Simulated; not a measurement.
# SrZrO3, PBE: a self-consistent calculation at fixed positions

Program: an electronic-structure code (development build), plane waves with its own PAW datasets. The cell is strained, with displaced atoms. It was generated, and needn't be a real material.

## Input

Lengths are in Å, energies in eV and positions fractional. Keys for the starting density, mixing and convergence are left out.

```yaml
crystal:
  lattice:
    - [4.222066, -0.176519, -0.097388]
    - [-0.176519, 4.053136, 0.095805]
    - [-0.097388, 0.095805, 4.23306]
  atoms:
    - { symbol: Sr, position: [0.046055, 0.028371, 0.962669] }
    - { symbol: Zr, position: [0.480327, 0.479668, 0.476372] }
    - { symbol: O, position: [0.525053, 0.437461, 0.94054] }
    - { symbol: O, position: [0.990573, 0.475167, 0.517843] }
    - { symbol: O, position: [0.486809, 0.006032, 0.477575] }
kpoints:
  mp_grid: { grid: [4, 5, 4], shift: [0.5, 0.0, 0.0] }
magnetization:
  spin_polarized: false
scf:
  occupations: { method: fermi_dirac }
hamiltonian:
  pseudopotentials: { kind: paw }
  xc: pbe
basis:
  ecutwfc: 420
```

## Result

- Free energy: -9438.2821 eV per cell, -1887.6564 eV per atom (its zero depends on the PAW datasets)
- Energy extrapolated to zero smearing: -9438.2821 eV per cell
- Valence electrons: 40
- k-points at the start of the run: 40
- Spin: not polarised

Electrons near each atom are the smooth valence density's integral over a sphere (radii in Å: Sr 1.40, Zr 1.40, O 0.95). The spheres may overlap, only waves up to 11 Å⁻¹ are summed, and the values aren't ionic charges.

| Atom | Electrons |
|---|---|
| Sr 1 | 8.02 |
| Zr 2 | 10.67 |
| O 3 | 5.73 |
| O 4 | 5.71 |
| O 5 | 5.78 |

Long-wave Fourier components of the smooth valence density, as the integral over the cell of the density times exp(-iG·r), in electrons:

| h k l | d, Å | Re | Im |
|---|---|---|---|
| 0 0 1 | 4.227 | -7.31 | 2.15 |
| 1 0 0 | 4.207 | -7.04 | -2.10 |
| 0 1 0 | 4.039 | -6.37 | -5.17 |
| 1 0 -1 | 3.048 | 6.13 | -1.20 |
| 1 -1 0 | 3.044 | 5.40 | -3.09 |
| 0 1 1 | 2.986 | 6.96 | -1.61 |
| 1 0 1 | 2.920 | 5.49 | 1.58 |
| 0 1 -1 | 2.859 | 5.07 | 0.02 |
| 1 1 0 | 2.799 | 4.70 | -0.67 |
| 1 -1 -1 | 2.548 | 9.31 | -3.80 |
| 1 -1 1 | 2.398 | 10.1 | -0.69 |
| 1 1 1 | 2.335 | 9.54 | 0.78 |
| 1 1 -1 | 2.332 | 9.05 | -2.18 |
| 0 0 2 | 2.113 | 14.5 | 4.71 |

This state isn't known to be the ground state.
